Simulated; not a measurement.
# KIn3Tl2S8, a composed functional: a self-consistent calculation at fixed positions

Program: an electronic-structure code (development build), plane waves with its own PAW datasets. The cell is a known structure type with other elements put in, at an estimated volume. It was generated, and needn't be a real material.

## Input

Lengths are in Å, energies in eV and positions fractional. Keys for the starting density, mixing and convergence are left out.

```yaml
crystal:
  lattice:
    - [4.00162, 6.931009, 0.0]
    - [-4.00162, 6.931009, 0.0]
    - [0.0, 0.0, 6.445031]
  atoms:
    - { symbol: K, position: [0.0, 0.0, 0.5] }
    - { symbol: In, position: [0.5, 0.5, 0.0] }
    - { symbol: In, position: [0.0, 0.5, 0.0] }
    - { symbol: In, position: [0.5, 0.0, 0.0] }
    - { symbol: Tl, position: [0.66667, 0.66666, 0.5976] }
    - { symbol: Tl, position: [0.33333, 0.33334, 0.4024] }
    - { symbol: S, position: [0.66667, 0.66666, 0.2346] }
    - { symbol: S, position: [0.33333, 0.33334, 0.7654] }
    - { symbol: S, position: [0.82064, 0.35872, 0.7614] }
    - { symbol: S, position: [0.82064, 0.82064, 0.7614] }
    - { symbol: S, position: [0.35872, 0.82064, 0.7614] }
    - { symbol: S, position: [0.17936, 0.64128, 0.2386] }
    - { symbol: S, position: [0.64128, 0.17936, 0.2386] }
    - { symbol: S, position: [0.17936, 0.17936, 0.2386] }
kpoints:
  mp_grid: { grid: [3, 3, 3], shift: [0.0, 0.0, 0.5] }
magnetization:
  spin_polarized: false
scf:
  occupations: { method: methfessel_paxton, width: 0.0363 }
  lower_state_search: "off"
hamiltonian:
  pseudopotentials: { kind: paw }
  xc:
    exchange: { pbe: { weight: 1.0, kappa: 1.293, mu: 0.1355 } }
    correlation: lda
basis:
  ecutwfc: 420
```

## Result

- Free energy: -48322.6392 eV per cell, -3451.6171 eV per atom (its zero depends on the PAW datasets)
- Energy extrapolated to zero smearing: -48322.6392 eV per cell
- Valence electrons: 122
- k-points at the start of the run: 7
- Spin: not polarised

Electrons near each atom are the smooth valence density's integral over a sphere (radii in Å: K 1.40, In 1.40, Tl 1.40, S 1.32). The spheres may overlap, only waves up to 11 Å⁻¹ are summed, and the values aren't ionic charges.

| Atom | Electrons |
|---|---|
| K 1 | 7.90 |
| In 2 | 11.29 |
| In 3 | 11.29 |
| In 4 | 11.29 |
| Tl 5 | 11.69 |
| Tl 6 | 11.69 |
| S 7 | 5.41 |
| S 8 | 5.41 |
| S 9 | 5.38 |
| S 10 | 5.38 |
| S 11 | 5.38 |
| S 12 | 5.38 |
| S 13 | 5.38 |
| S 14 | 5.38 |

Long-wave Fourier components of the smooth valence density, as its integral over the cell times exp(-iG·r), in electrons:

| h k l | d, Å | Re | Im |
|---|---|---|---|
| 0 1 0 | 6.931 | -17.6 | 0.00 |
| 1 1 0 | 6.931 | -17.6 | 0.00 |
| 1 0 0 | 6.931 | -17.6 | 0.00 |
| 0 0 1 | 6.445 | 11.1 | 0.00 |
| 0 1 1 | 4.720 | -20.4 | 0.00 |
| 0 1 -1 | 4.720 | 1.98 | 0.00 |
| 1 0 1 | 4.720 | -20.4 | 0.00 |
| 1 0 -1 | 4.720 | 1.98 | 0.00 |
| 1 1 1 | 4.720 | 1.98 | 0.00 |
| 1 1 -1 | 4.720 | -20.4 | 0.00 |
| 1 2 0 | 4.002 | 15.1 | 0.00 |
| 1 -1 0 | 4.002 | 15.1 | 0.00 |
| 2 1 0 | 4.002 | 15.1 | 0.00 |
| 0 2 0 | 3.466 | 9.96 | 0.00 |

This state isn't known to be the ground state.
